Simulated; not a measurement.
# Au3Tl3Y3, PBE: a self-consistent calculation at fixed positions

Program: an electronic-structure code (development build), plane waves with its own PAW datasets. The cell is a known structure type with other elements put in, then strained and with its atoms displaced. It was generated, and needn't be a real material.

## Input

Lengths are in Å, energies in eV and positions fractional. Keys for the starting density, mixing and convergence are left out.

```yaml
crystal:
  lattice:
    - [3.995162, 6.732367, 0.034849]
    - [-3.848835, 6.647885, 0.077322]
    - [-0.020562, 0.031353, 3.819151]
  atoms:
    - { symbol: Au, position: [0.984321, 0.969634, 0.51329] }
    - { symbol: Tl, position: [0.227978, 0.753232, 0.975524] }
    - { symbol: Tl, position: [0.734009, 0.007797, 0.048718] }
    - { symbol: Tl, position: [0.044659, 0.244849, 0.027061] }
    - { symbol: Au, position: [0.349874, 0.318626, 0.970351] }
    - { symbol: Au, position: [0.681914, 0.670446, 0.972938] }
    - { symbol: "Y", position: [0.643382, 0.401803, 0.507944] }
    - { symbol: "Y", position: [0.404415, 0.975114, 0.524465] }
    - { symbol: "Y", position: [0.017393, 0.606322, 0.499114] }
kpoints:
  mp_grid: { grid: [3, 3, 5], shift: [0.0, 0.5, 0.0] }
magnetization:
  spin_polarized: false
scf:
  occupations: { method: fermi_dirac }
  lower_state_search: "off"
hamiltonian:
  pseudopotentials: { kind: paw }
  xc: pbe
basis:
  ecutwfc: 420
```

## Result

- Free energy: -85329.7795 eV per cell, -9481.0866 eV per atom (its zero depends on the PAW datasets)
- Energy extrapolated to zero smearing: -85329.7252 eV per cell
- Valence electrons: 129
- k-points at the start of the run: 23
- Spin: not polarised

Electrons near each atom are the smooth valence density's integral over a sphere (radii in Å: Au 1.40, Tl 1.40, Y 1.40). The spheres may overlap, only waves up to 11 Å⁻¹ are summed, and the values aren't ionic charges.

| Atom | Electrons |
|---|---|
| Au 1 | 18.23 |
| Tl 2 | 11.58 |
| Tl 3 | 11.57 |
| Tl 4 | 11.46 |
| Au 5 | 17.94 |
| Au 6 | 17.98 |
| Y 7 | 8.82 |
| Y 8 | 8.88 |
| Y 9 | 8.97 |

Long-wave Fourier components of the smooth valence density, as its integral over the cell times exp(-iG·r), in electrons:

| h k l | d, Å | Re | Im |
|---|---|---|---|
| 1 0 0 | 6.831 | 7.00 | 1.34 |
| 0 1 0 | 6.702 | 7.64 | 3.98 |
| 1 1 0 | 6.688 | 1.15 | 5.33 |
| 1 -1 0 | 3.921 | 23.4 | -2.74 |
| 2 1 0 | 3.913 | 24.8 | 1.49 |
| 1 2 0 | 3.840 | 21.4 | 10.6 |
| 0 0 1 | 3.819 | 19.0 | 4.74 |
| 2 0 0 | 3.415 | -1.84 | -4.32 |
| 0 2 0 | 3.351 | -2.35 | 4.37 |
| 2 2 0 | 3.344 | -1.28 | 9.89 |
| 0 1 1 | 3.344 | -14.9 | -6.96 |
| 1 1 1 | 3.340 | -16.8 | -0.63 |
| 1 0 -1 | 3.335 | -18.4 | 0.07 |
| 1 0 1 | 3.332 | -11.9 | -6.04 |

This state isn't known to be the ground state.
